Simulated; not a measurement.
# La4Fe4O12, PBE: a self-consistent calculation at fixed positions

Program: an electronic-structure code (development build), plane waves with its own PAW datasets. The cell is a known structure type with other elements put in, at an estimated volume. It was generated, and needn't be a real material.

## Input

Lengths are in Å, energies in eV and positions fractional. Keys for the starting density, mixing and convergence are left out.

```yaml
crystal:
  lattice:
    - [0.0, 9.72812209, 0.0]
    - [-2.80826717, 1.62135705, 5.02063219]
    - [2.80826717, 1.62135705, 5.02063219]
  atoms:
    - { symbol: La, position: [0.39475, 0.81575, 0.81575] }
    - { symbol: La, position: [0.89475, 0.31575, 0.31575] }
    - { symbol: La, position: [0.14475, 0.56575, 0.56575] }
    - { symbol: La, position: [0.64475, 0.06575, 0.06575] }
    - { symbol: Fe, position: [0.0, 0.0, 0.0], spin: 4.0 }
    - { symbol: Fe, position: [0.5, 0.5, 0.5], spin: 4.0 }
    - { symbol: Fe, position: [0.25, 0.25, 0.25], spin: -4.0 }
    - { symbol: Fe, position: [0.75, 0.75, 0.75], spin: -4.0 }
    - { symbol: O, position: [0.10335, 0.29635, 0.01715] }
    - { symbol: O, position: [0.60335, 0.79635, 0.51715] }
    - { symbol: O, position: [0.30015, 0.82035, 0.49315] }
    - { symbol: O, position: [0.80015, 0.32035, 0.99315] }
    - { symbol: O, position: [0.43975, 0.35355, 0.95995] }
    - { symbol: O, position: [0.93975, 0.85355, 0.45995] }
    - { symbol: O, position: [0.18975, 0.70995, 0.10355] }
    - { symbol: O, position: [0.68975, 0.20995, 0.60355] }
    - { symbol: O, position: [0.35335, 0.26715, 0.54635] }
    - { symbol: O, position: [0.85335, 0.76715, 0.04635] }
    - { symbol: O, position: [0.05015, 0.24315, 0.57035] }
    - { symbol: O, position: [0.55015, 0.74315, 0.07035] }
kpoints:
  mp_grid: { grid: [2, 4, 4], shift: [0.5, 0.5, 0.5] }
magnetization:
  spin_polarized: true
scf:
  occupations: { method: fermi_dirac }
hamiltonian:
  pseudopotentials: { kind: paw }
  xc: pbe
basis:
  ecutwfc: 420
```

## Result

- Free energy: -49742.3938 eV per cell, -2487.1197 eV per atom (its zero depends on the PAW datasets)
- Energy extrapolated to zero smearing: -49742.3815 eV per cell
- Valence electrons: 180
- k-points at the start of the run: 16
- Spin: collinear
- Total spin moment of the cell: about 0.0 μB

Electrons near each atom are the smooth valence density's integral over a sphere (radii in Å: La 1.40, Fe 1.40, O 0.95). The spheres may overlap, only waves up to 11 Å⁻¹ are summed, and the values aren't ionic charges. The spin moments are the program's own, from other spheres that don't overlap.

| Atom | Electrons | Spin moment, μB |
|---|---|---|
| La 1 | 8.61 | 0.01 |
| La 2 | 8.61 | 0.01 |
| La 3 | 8.61 | -0.01 |
| La 4 | 8.61 | -0.01 |
| Fe 5 | 15.10 | 3.62 |
| Fe 6 | 15.10 | 3.62 |
| Fe 7 | 15.10 | -3.62 |
| Fe 8 | 15.10 | -3.62 |
| O 9 | 5.67 | -0.08 |
| O 10 | 5.67 | -0.08 |
| O 11 | 5.67 | -0.08 |
| O 12 | 5.67 | -0.08 |
| O 13 | 5.67 | -0.08 |
| O 14 | 5.67 | -0.08 |
| O 15 | 5.67 | 0.08 |
| O 16 | 5.67 | 0.08 |
| O 17 | 5.67 | 0.08 |
| O 18 | 5.67 | 0.08 |
| O 19 | 5.67 | 0.08 |
| O 20 | 5.67 | 0.08 |

Long-wave Fourier components of the smooth valence density, as its integral over the cell times exp(-iG·r), in electrons:

| h k l | d, Å | Re | Im |
|---|---|---|---|
| 2 1 1 | 4.086 | 34.1 | -17.9 |
| 1 0 -1 | 4.086 | 34.1 | 17.9 |
| 1 -1 0 | 4.086 | 34.1 | 17.9 |
| 1 1 2 | 2.978 | 47.0 | 12.8 |
| 1 2 1 | 2.978 | 47.0 | 12.8 |
| 2 -1 -1 | 2.978 | 47.0 | -12.8 |
| 0 1 -1 | 2.808 | 33.0 | 0.00 |
| 3 0 1 | 2.808 | 33.0 | 0.00 |
| 3 1 0 | 2.808 | 33.0 | 0.00 |
| 0 2 2 | 2.510 | 6.37 | 22.1 |
| 3 1 2 | 2.451 | -35.3 | 14.9 |
| 3 2 1 | 2.451 | 35.3 | -14.9 |
| 0 0 2 | 2.451 | 35.3 | -14.9 |
| 0 2 0 | 2.451 | -35.3 | 14.9 |

This state isn't known to be the ground state.
